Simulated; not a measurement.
# OsNi2Ge2, PBE: a self-consistent calculation at fixed positions

Program: an electronic-structure code (development build), plane waves with its own PAW datasets. The cell is a known structure type with other elements put in, at an estimated volume. It was generated, and needn't be a real material.

## Input

Lengths are in Å, energies in eV and positions fractional. Keys for the starting density, mixing and convergence are left out.

```yaml
crystal:
  lattice:
    - [0.0, 3.821782, 0.0]
    - [3.821782, 0.0, 0.0]
    - [1.910891, 1.910891, -5.040603]
  atoms:
    - { symbol: Os, position: [0.0, 0.0, 0.0], spin: 2.0 }
    - { symbol: Ni, position: [0.75, 0.25, 0.5], spin: 2.0 }
    - { symbol: Ni, position: [0.25, 0.75, 0.5], spin: 2.0 }
    - { symbol: Ge, position: [0.33842, 0.33842, 0.32316] }
    - { symbol: Ge, position: [0.66158, 0.66158, 0.67684] }
kpoints:
  mp_grid: { grid: [5, 5, 4], shift: [0.0, 0.0, 0.0] }
magnetization:
  spin_polarized: true
scf:
  occupations: { method: fermi_dirac }
hamiltonian:
  pseudopotentials: { kind: paw }
  xc: pbe
basis:
  ecutwfc: 420
```

## Result

- Free energy: -31648.6274 eV per cell, -6329.7255 eV per atom (its zero depends on the PAW datasets)
- Energy extrapolated to zero smearing: -31648.5526 eV per cell
- Valence electrons: 80
- k-points at the start of the run: 33
- Spin: collinear, with every site's spin moment under 0.01 μB

Electrons near each atom are the smooth valence density's integral over a sphere (radii in Å: Os 1.40, Ni 1.38, Ge 1.40). The spheres may overlap, only waves up to 11 Å⁻¹ are summed, and the values aren't ionic charges.

| Atom | Electrons |
|---|---|
| Os 1 | 14.29 |
| Ni 2 | 18.71 |
| Ni 3 | 18.71 |
| Ge 4 | 13.86 |
| Ge 5 | 13.86 |

Long-wave Fourier components of the smooth valence density, as its integral over the cell times exp(-iG·r), in electrons:

| h k l | d, Å | Re | Im |
|---|---|---|---|
| 0 0 1 | 5.041 | -30.0 | 0.00 |
| 0 1 0 | 3.574 | -0.53 | 0.00 |
| 0 1 1 | 3.574 | -0.53 | 0.00 |
| 1 0 0 | 3.574 | -0.53 | 0.00 |
| 1 0 1 | 3.574 | -0.53 | 0.00 |
| 1 1 1 | 2.702 | 0.23 | 0.00 |
| 1 -1 0 | 2.702 | 0.23 | 0.00 |
| 0 1 2 | 2.524 | 24.7 | 0.00 |
| 0 1 -1 | 2.524 | 24.7 | 0.00 |
| 1 0 2 | 2.524 | 24.7 | 0.00 |
| 1 0 -1 | 2.524 | 24.7 | 0.00 |
| 0 0 2 | 2.520 | 21.8 | 0.00 |
| 1 1 0 | 2.382 | 23.2 | 0.00 |
| 1 1 2 | 2.382 | 23.2 | 0.00 |

A later search on this cell and these settings reached a state 5.3 meV per atom lower, so the state above isn't the ground state.
